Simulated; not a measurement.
# H4Hf2, a composed functional: a self-consistent calculation at fixed positions

Program: an electronic-structure code (development build), plane waves with its own PAW datasets. The cell is strained, with displaced atoms. It was generated, and needn't be a real material.

## Input

Lengths are in Å, energies in eV and positions fractional. Keys for the starting density, mixing and convergence are left out.

```yaml
crystal:
  lattice:
    - [-0.070935, 3.490976, 4.325222]
    - [1.793897, -1.83378, 2.20474]
    - [1.740328, 1.771528, -2.211665]
  atoms:
    - { symbol: H, position: [0.354976, 0.854207, 0.04069] }
    - { symbol: H, position: [0.811776, 0.406278, 0.581426] }
    - { symbol: H, position: [0.122742, 0.612026, 0.473757] }
    - { symbol: H, position: [0.655225, 0.0702, 0.879398] }
    - { symbol: Hf, position: [0.043377, 0.996718, 0.0609] }
    - { symbol: Hf, position: [0.542203, 0.453275, 0.486482] }
kpoints:
  mp_grid: { grid: [4, 6, 6], shift: [0.5, 0.0, 0.0] }
magnetization:
  spin_polarized: false
scf:
  occupations: { method: fermi_dirac }
  lower_state_search: "off"
hamiltonian:
  pseudopotentials: { kind: paw }
  xc: { exchange: b88, correlation: lyp }
basis:
  ecutwfc: 420
```

## Result

- Free energy: -31553.5375 eV per cell, -5258.9229 eV per atom (its zero depends on the PAW datasets)
- Energy extrapolated to zero smearing: -31553.5122 eV per cell
- Valence electrons: 56
- k-points at the start of the run: 72
- Spin: not polarised

Electrons near each atom are the smooth valence density's integral over a sphere (radii in Å: H 0.66, Hf 1.40). The spheres may overlap, only waves up to 11 Å⁻¹ are summed, and the values aren't ionic charges.

| Atom | Electrons |
|---|---|
| H 1 | 0.79 |
| H 2 | 0.93 |
| H 3 | 0.76 |
| H 4 | 0.75 |
| Hf 5 | 24.16 |
| Hf 6 | 24.36 |

Long-wave Fourier components of the smooth valence density, as its integral over the cell times exp(-iG·r), in electrons:

| h k l | d, Å | Re | Im |
|---|---|---|---|
| 1 0 0 | 5.438 | -0.12 | 0.09 |
| 0 1 0 | 3.018 | 0.64 | -4.40 |
| 0 0 1 | 2.952 | -1.34 | -7.35 |
| 0 1 -1 | 2.789 | 32.7 | 10.1 |
| 1 0 -1 | 2.753 | 31.1 | -3.94 |
| 1 1 0 | 2.741 | 32.2 | -3.62 |
| 1 1 -1 | 2.720 | 0.06 | 2.85 |
| 2 0 0 | 2.719 | 26.8 | -16.8 |
| 1 -1 0 | 2.548 | 25.5 | -12.7 |
| 1 0 1 | 2.459 | 24.6 | -12.1 |
| 1 -1 1 | 2.297 | -1.48 | -2.24 |
| 2 1 -1 | 2.185 | 23.9 | -6.61 |
| 2 0 -1 | 2.148 | 2.06 | 6.08 |
| 2 1 0 | 2.112 | -1.35 | -3.25 |

This state isn't known to be the ground state.
